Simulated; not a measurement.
# Rh6Lu2B2, a composed functional: a self-consistent calculation at fixed positions

Program: an electronic-structure code (development build), plane waves with its own PAW datasets. The cell is a slab in vacuum. It was generated, and needn't be a real material.

## Input

Lengths are in Å, energies in eV and positions fractional. Keys for the starting density, mixing and convergence are left out.

```yaml
crystal:
  lattice:
    - [4.13874, 0.0, 0.0]
    - [0.037874, 4.205778, 0.0]
    - [0.0, 0.0, 23.23447719]
  atoms:
    - { symbol: Rh, position: [0.516731, 0.001501, 0.45618013] }
    - { symbol: Rh, position: [0.541107, 0.008805, 0.63416435] }
    - { symbol: Rh, position: [0.534541, 0.499932, 0.36583565] }
    - { symbol: Rh, position: [0.487592, 0.541298, 0.53475924] }
    - { symbol: Rh, position: [0.042598, 0.507332, 0.45361686] }
    - { symbol: Rh, position: [0.998463, 0.498478, 0.62484889] }
    - { symbol: Lu, position: [0.96819, 0.993222, 0.36750876] }
    - { symbol: Lu, position: [0.016179, 0.010612, 0.53824957] }
    - { symbol: B, position: [0.45916, 0.486976, 0.4562891] }
    - { symbol: B, position: [0.463889, 0.531923, 0.6311995] }
kpoints:
  mp_grid: { grid: [4, 4, 1], shift: [0.0, 0.5, 0.0] }
magnetization:
  spin_polarized: false
scf:
  occupations: { method: fermi_dirac }
  lower_state_search: "off"
hamiltonian:
  pseudopotentials: { kind: paw }
  xc: { exchange: { rpbe: 0.22, b88: 0.78 }, correlation: pbesol }
efield:
  axis: 3
  dipole_correction: true
basis:
  ecutwfc: 420
```

## Result

- Free energy: -68426.5864 eV per cell, -6842.6586 eV per atom (its zero depends on the PAW datasets)
- Energy extrapolated to zero smearing: -68426.4535 eV per cell
- Valence electrons: 158
- k-points at the start of the run: 8
- Spin: not polarised

Electrons near each atom are the smooth valence density's integral over a sphere (radii in Å: Rh 1.40, Lu 1.40, B 1.15). The spheres may overlap, only waves up to 11 Å⁻¹ are summed, and the values aren't ionic charges.

| Atom | Electrons |
|---|---|
| Rh 1 | 16.59 |
| Rh 2 | 16.23 |
| Rh 3 | 16.29 |
| Rh 4 | 16.71 |
| Rh 5 | 16.80 |
| Rh 6 | 16.39 |
| Lu 7 | 22.91 |
| Lu 8 | 23.05 |
| B 9 | 4.27 |
| B 10 | 3.16 |

Long-wave Fourier components of the smooth valence density, as its integral over the cell times exp(-iG·r), in electrons:

| h k l | d, Å | Re | Im |
|---|---|---|---|
| 0 0 1 | 23.235 | -129 | -4.91 |
| 0 0 2 | 11.617 | 60.3 | 5.83 |
| 0 0 3 | 7.745 | 4.93 | -1.90 |
| 0 0 4 | 5.809 | -32.1 | -4.19 |
| 0 0 5 | 4.647 | 16.8 | 8.55 |
| 0 1 0 | 4.206 | 10.0 | 2.80 |
| 1 0 0 | 4.139 | 9.67 | 4.14 |
| 0 1 1 | 4.138 | -7.31 | -5.59 |
| 0 1 -1 | 4.138 | -8.55 | 0.41 |
| 1 0 1 | 4.074 | -5.62 | -5.08 |
| 1 0 -1 | 4.074 | -11.2 | 2.93 |
| 0 1 2 | 3.955 | 2.48 | 5.51 |
| 0 1 -2 | 3.955 | 3.75 | -1.38 |
| 1 0 2 | 3.899 | 1.22 | -2.41 |

This state isn't known to be the ground state.
